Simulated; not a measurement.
# Rh2Se2, PBE: a self-consistent calculation at fixed positions

Program: an electronic-structure code (development build), plane waves with its own PAW datasets. The cell is a known structure type with other elements put in, at an estimated volume. It was generated, and needn't be a real material.

## Input

Lengths are in Å, energies in eV and positions fractional. Keys for the starting density, mixing and convergence are left out.

```yaml
crystal:
  lattice:
    - [2.56318249, 2.56318249, 5.12636498]
    - [-2.56318249, 2.56318249, 0.0]
    - [2.56318249, 2.56318249, 0.0]
  atoms:
    - { symbol: Rh, position: [0.0, 0.5, 0.5] }
    - { symbol: Rh, position: [0.5, 0.0, 0.5] }
    - { symbol: Se, position: [0.0, 0.0, 0.0] }
    - { symbol: Se, position: [0.5, 0.5, 0.0] }
kpoints:
  mp_grid: { grid: [4, 5, 6], shift: [0.0, 0.5, 0.5] }
magnetization:
  spin_polarized: true
  magnetic_field: 83.12
scf:
  occupations: { method: fermi_dirac, width: 0.0385 }
hamiltonian:
  pseudopotentials: { kind: paw }
  xc: pbe
basis:
  ecutwfc: 420
```

## Result

- Free energy: -23743.9381 eV per cell, -5935.9845 eV per atom (its zero depends on the PAW datasets)
- Energy extrapolated to zero smearing: -23743.9275 eV per cell
- Valence electrons: 66
- k-points at the start of the run: 36
- Spin: collinear
- Total spin moment of the cell: about 0.1 μB

Electrons near each atom are the smooth valence density's integral over a sphere (radii in Å: Rh 1.40, Se 1.40). The spheres may overlap, only waves up to 11 Å⁻¹ are summed, and the values aren't ionic charges. The spin moments are the program's own, from other spheres that don't overlap.

| Atom | Electrons | Spin moment, μB |
|---|---|---|
| Rh 1 | 16.35 | 0.03 |
| Rh 2 | 16.35 | 0.03 |
| Se 3 | 15.21 | 0.01 |
| Se 4 | 15.21 | 0.01 |

Long-wave Fourier components of the smooth valence density, as its integral over the cell times exp(-iG·r), in electrons:

| h k l | d, Å | Re | Im |
|---|---|---|---|
| 0 0 1 | 2.960 | 0.26 | 0.00 |
| 1 1 0 | 2.960 | 0.26 | 0.00 |
| 1 -1 0 | 2.960 | 0.26 | 0.00 |
| 2 0 1 | 2.960 | 0.25 | 0.00 |
| 1 1 1 | 2.563 | 37.8 | 0.00 |
| 1 -1 1 | 2.563 | 37.8 | 0.00 |
| 2 0 0 | 2.563 | 37.8 | 0.00 |
| 0 2 0 | 1.812 | 25.4 | 0.00 |
| 1 1 -1 | 1.812 | 25.4 | 0.00 |
| 1 -1 -1 | 1.812 | 25.4 | 0.00 |
| 2 0 2 | 1.812 | 25.4 | 0.00 |
| 3 1 1 | 1.812 | 25.4 | 0.00 |
| 3 -1 1 | 1.812 | 25.4 | 0.00 |
| 0 2 1 | 1.546 | 3.53 | 0.00 |

This state isn't known to be the ground state.
